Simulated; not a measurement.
# F6Rb2Si, r2SCAN: a self-consistent calculation at fixed positions

Program: an electronic-structure code (development build), plane waves with its own PAW datasets. The cell is a slab in vacuum. It was generated, and needn't be a real material.

## Input

Lengths are in Å, energies in eV and positions fractional. Keys for the starting density, mixing and convergence are left out.

```yaml
crystal:
  lattice:
    - [6.794195, 0.0, 0.0]
    - [-0.007201, -3.78663, 0.0]
    - [0.0, 0.0, 21.16714207]
  atoms:
    - { symbol: F, position: [0.95607, 0.480424, 0.49452241] }
    - { symbol: F, position: [0.641199, 0.495323, 0.4330648] }
    - { symbol: F, position: [0.643163, 0.506506, 0.55869965] }
    - { symbol: Rb, position: [0.248868, 0.485557, 0.40156578] }
    - { symbol: Rb, position: [0.270198, 0.511081, 0.59731032] }
    - { symbol: F, position: [0.413636, 0.989794, 0.4985896] }
    - { symbol: F, position: [0.923696, 0.998878, 0.59843422] }
    - { symbol: F, position: [0.93119, 0.988746, 0.40742789] }
    - { symbol: Si, position: [0.739572, 0.986296, 0.49994428] }
kpoints:
  mp_grid: { grid: [3, 5, 1], shift: [0.5, 0.0, 0.0] }
magnetization:
  spin_polarized: false
scf:
  occupations: { method: gaussian, width: 0.0251 }
  lower_state_search: "off"
hamiltonian:
  pseudopotentials: { kind: paw }
  xc: r2scan
efield:
  axis: 3
  dipole_correction: true
basis:
  ecutwfc: 500
```

## Result

- Free energy: -12053.5231 eV per cell, -1339.2803 eV per atom (its zero depends on the PAW datasets)
- Energy extrapolated to zero smearing: -12053.5231 eV per cell
- Valence electrons: 64
- k-points at the start of the run: 8
- Spin: not polarised

Electrons near each atom are the smooth valence density's integral over a sphere (radii in Å: F 0.96, Rb 1.40, Si 1.40). The spheres may overlap, only waves up to 11 Å⁻¹ are summed, and the values aren't ionic charges.

| Atom | Electrons |
|---|---|
| F 1 | 6.60 |
| F 2 | 6.60 |
| F 3 | 6.61 |
| Rb 4 | 7.45 |
| Rb 5 | 7.45 |
| F 6 | 6.62 |
| F 7 | 6.58 |
| F 8 | 6.59 |
| Si 9 | 2.15 |

Long-wave Fourier components of the smooth valence density, as its integral over the cell times exp(-iG·r), in electrons:

| h k l | d, Å | Re | Im |
|---|---|---|---|
| 0 0 1 | 21.167 | -56.7 | -0.49 |
| 0 0 2 | 10.584 | 37.7 | 0.98 |
| 0 0 3 | 7.056 | -14.3 | -1.44 |
| 1 0 0 | 6.794 | 3.54 | 3.16 |
| 1 0 1 | 6.469 | -2.22 | -4.22 |
| 1 0 -1 | 6.469 | -2.09 | -3.51 |
| 1 0 2 | 5.718 | -1.28 | 6.09 |
| 1 0 -2 | 5.718 | -1.32 | 4.54 |
| 0 0 4 | 5.292 | -5.16 | 1.73 |
| 1 0 3 | 4.894 | 5.24 | -7.26 |
| 1 0 -3 | 4.894 | 4.96 | -4.72 |
| 0 0 5 | 4.233 | 15.2 | -1.68 |
| 1 0 4 | 4.175 | -7.59 | 6.34 |
| 1 0 -4 | 4.175 | -7.02 | 2.82 |

This state isn't known to be the ground state.
